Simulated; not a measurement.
# Ru4La2, PBE: a self-consistent calculation at fixed positions

Program: an electronic-structure code (development build), plane waves with its own PAW datasets. The cell is strained, with displaced atoms. It was generated, and needn't be a real material.

## Input

Lengths are in Å, energies in eV and positions fractional. Keys for the starting density, mixing and convergence are left out.

```yaml
crystal:
  lattice:
    - [-0.001158, 3.86106, 3.861456]
    - [3.860603, -0.000189, 3.860487]
    - [3.860959, 3.860448, -0.000545]
  atoms:
    - { symbol: Ru, position: [0.621684, 0.638632, 0.617058] }
    - { symbol: Ru, position: [0.135807, 0.608987, 0.615978] }
    - { symbol: Ru, position: [0.620891, 0.604731, 0.131056] }
    - { symbol: Ru, position: [0.621404, 0.1515, 0.614666] }
    - { symbol: La, position: [0.999454, 0.001795, 0.008198] }
    - { symbol: La, position: [0.251482, 0.263866, 0.2509] }
kpoints:
  mp_grid: { grid: [4, 4, 4], shift: [0.0, 0.0, 0.0] }
magnetization:
  spin_polarized: false
scf:
  occupations: { method: gaussian, width: 0.0159 }
  lower_state_search: "off"
hamiltonian:
  pseudopotentials: { kind: paw }
  xc: pbe
basis:
  ecutwfc: 420
```

## Result

- Free energy: -36015.2058 eV per cell, -6002.5343 eV per atom (its zero depends on the PAW datasets)
- Energy extrapolated to zero smearing: -36015.2048 eV per cell
- Valence electrons: 86
- k-points at the start of the run: 36
- Spin: not polarised

Electrons near each atom are the smooth valence density's integral over a sphere (radii in Å: Ru 1.40, La 1.40). The spheres may overlap, only waves up to 11 Å⁻¹ are summed, and the values aren't ionic charges.

| Atom | Electrons |
|---|---|
| Ru 1 | 15.17 |
| Ru 2 | 15.19 |
| Ru 3 | 15.20 |
| Ru 4 | 15.20 |
| La 5 | 8.39 |
| La 6 | 8.41 |

Long-wave Fourier components of the smooth valence density, as its integral over the cell times exp(-iG·r), in electrons:

| h k l | d, Å | Re | Im |
|---|---|---|---|
| 1 0 0 | 4.460 | -12.4 | 9.88 |
| 0 0 1 | 4.459 | -13.0 | 8.81 |
| 0 1 0 | 4.458 | -14.4 | 8.26 |
| 1 1 1 | 4.458 | -9.02 | -12.6 |
| 0 1 1 | 3.861 | 1.58 | 0.22 |
| 1 1 0 | 3.861 | 2.35 | 0.55 |
| 1 0 1 | 3.861 | 2.12 | -0.12 |
| 1 0 -1 | 2.731 | 6.61 | 0.08 |
| 1 -1 0 | 2.731 | 6.72 | 0.15 |
| 2 1 1 | 2.730 | 6.41 | -0.04 |
| 0 1 -1 | 2.730 | 6.80 | -0.35 |
| 1 1 2 | 2.730 | 6.43 | -0.55 |
| 1 2 1 | 2.730 | 6.36 | 5.96 |
| 1 -1 -1 | 2.329 | 13.4 | 11.5 |

This state isn't known to be the ground state.
